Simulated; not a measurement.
# NiS4, BLYP: a self-consistent calculation at fixed positions

Program: an electronic-structure code (development build), plane waves with its own PAW datasets. The system is an isolated atom, molecule or cluster in a periodic box.

## Input

Lengths are in Å, energies in eV and positions fractional. Keys for the starting density, mixing and convergence are left out.

```yaml
crystal:
  lattice:
    - [13.070584, 0.0, 0.0]
    - [0.0, 13.070584, 0.0]
    - [0.0, 0.0, 13.070584]
  atoms:
    - { symbol: Ni, position: [0.5, 0.5, 0.5] }
    - { symbol: S, position: [0.582867446, 0.582867446, 0.582867446] }
    - { symbol: S, position: [0.582867446, 0.417132554, 0.417132554] }
    - { symbol: S, position: [0.417132554, 0.582867446, 0.417132554] }
    - { symbol: S, position: [0.417132554, 0.417132554, 0.582867446] }
kpoints:
  mp_grid: { grid: [1, 1, 1], shift: [0.0, 0.0, 0.0] }
magnetization:
  spin_polarized: false
scf:
  occupations: { method: fermi_dirac }
  lower_state_search: "off"
hamiltonian:
  pseudopotentials: { kind: paw }
  xc: blyp
basis:
  ecutwfc: 420
```

## Result

- Free energy: -9468.9673 eV per cell, -1893.7935 eV per atom (its zero depends on the PAW datasets)
- Energy extrapolated to zero smearing: -9468.7378 eV per cell
- Valence electrons: 42
- k-points at the start of the run: 1
- Spin: not polarised

Electrons near each atom are the smooth valence density's integral over a sphere (radii in Å: Ni 1.38, S 1.32). The spheres may overlap, only waves up to 11 Å⁻¹ are summed, and the values aren't ionic charges.

| Atom | Electrons |
|---|---|
| Ni 1 | 19.72 |
| S 2 | 5.40 |
| S 3 | 5.40 |
| S 4 | 5.40 |
| S 5 | 5.40 |

Long-wave Fourier components of the smooth valence density, as its integral over the cell times exp(-iG·r), in electrons:

| h k l | d, Å | Re | Im |
|---|---|---|---|
| 0 0 1 | 13.071 | -37.5 | 0.00 |
| 0 1 0 | 13.071 | -37.5 | 0.00 |
| 1 0 0 | 13.071 | -37.5 | 0.00 |
| 0 1 1 | 9.242 | 33.8 | 0.00 |
| 0 1 -1 | 9.242 | 33.8 | 0.00 |
| 1 0 1 | 9.242 | 33.8 | 0.00 |
| 1 0 -1 | 9.242 | 33.8 | 0.00 |
| 1 1 0 | 9.242 | 33.8 | 0.00 |
| 1 -1 0 | 9.242 | 33.8 | 0.00 |
| 1 1 1 | 7.546 | -30.6 | -2.52 |
| 1 1 -1 | 7.546 | -30.6 | 2.52 |
| 1 -1 1 | 7.546 | -30.6 | 2.52 |
| 1 -1 -1 | 7.546 | -30.6 | -2.52 |
| 0 0 2 | 6.535 | 26.8 | 0.00 |

This state isn't known to be the ground state.
